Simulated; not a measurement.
# ErNi2Sb2, PBE: a self-consistent calculation at fixed positions

Program: an electronic-structure code (development build), plane waves with its own PAW datasets. The cell is a crystal's, with a point defect. It was generated, and needn't be a real material.

## Input

Lengths are in Å, energies in eV and positions fractional. Keys for the starting density, mixing and convergence are left out.

```yaml
crystal:
  lattice:
    - [-3.024303, 6.183129, 3.035004]
    - [3.015071, -0.084669, 3.195111]
    - [2.933312, 3.047524, -0.002909]
  atoms:
    - { symbol: Er, position: [0.738346, 0.216359, 0.508883] }
    - { symbol: Ni, position: [0.136629, 0.355748, 0.257558] }
    - { symbol: Ni, position: [0.639457, 0.889658, 0.22864] }
    - { symbol: Sb, position: [0.985845, 0.985342, 0.040734] }
    - { symbol: Sb, position: [0.471289, 0.480143, 0.997116] }
kpoints:
  mp_grid: { grid: [3, 5, 5], shift: [0.5, 0.5, 0.5] }
magnetization:
  spin_polarized: false
scf:
  occupations: { method: fermi_dirac }
  lower_state_search: "off"
hamiltonian:
  pseudopotentials: { kind: paw }
  xc: pbe
basis:
  ecutwfc: 420
```

## Result

- Free energy: -36734.8886 eV per cell, -7346.9777 eV per atom (its zero depends on the PAW datasets)
- Energy extrapolated to zero smearing: -36734.5618 eV per cell
- Valence electrons: 88
- k-points at the start of the run: 38
- Spin: not polarised

Electrons near each atom are the smooth valence density's integral over a sphere (radii in Å: Er 1.40, Ni 1.38, Sb 1.40). The spheres may overlap, only waves up to 11 Å⁻¹ are summed, and the values aren't ionic charges.

| Atom | Electrons |
|---|---|
| Er 1 | 20.27 |
| Ni 2 | 17.56 |
| Ni 3 | 17.85 |
| Sb 4 | 13.20 |
| Sb 5 | 13.21 |

Long-wave Fourier components of the smooth valence density, as its integral over the cell times exp(-iG·r), in electrons:

| h k l | d, Å | Re | Im |
|---|---|---|---|
| 1 0 0 | 7.041 | -1.09 | 18.9 |
| 0 1 0 | 3.842 | 5.86 | -18.8 |
| 1 0 1 | 3.707 | -1.30 | -18.3 |
| 1 -1 0 | 3.642 | 7.16 | 32.1 |
| 0 1 1 | 3.607 | -2.86 | 12.4 |
| 2 0 0 | 3.520 | -1.47 | -25.8 |
| 0 0 1 | 3.512 | 4.98 | -30.5 |
| 1 1 1 | 3.511 | 4.60 | 28.0 |
| 1 1 0 | 3.155 | 4.71 | 10.5 |
| 2 0 1 | 3.089 | 4.94 | 7.32 |
| 1 -1 -1 | 2.975 | 4.83 | 5.15 |
| 2 -1 0 | 2.847 | 0.53 | -17.1 |
| 2 1 1 | 2.821 | 4.51 | -16.5 |
| 1 0 -1 | 2.777 | -0.31 | -10.1 |

This state isn't known to be the ground state.
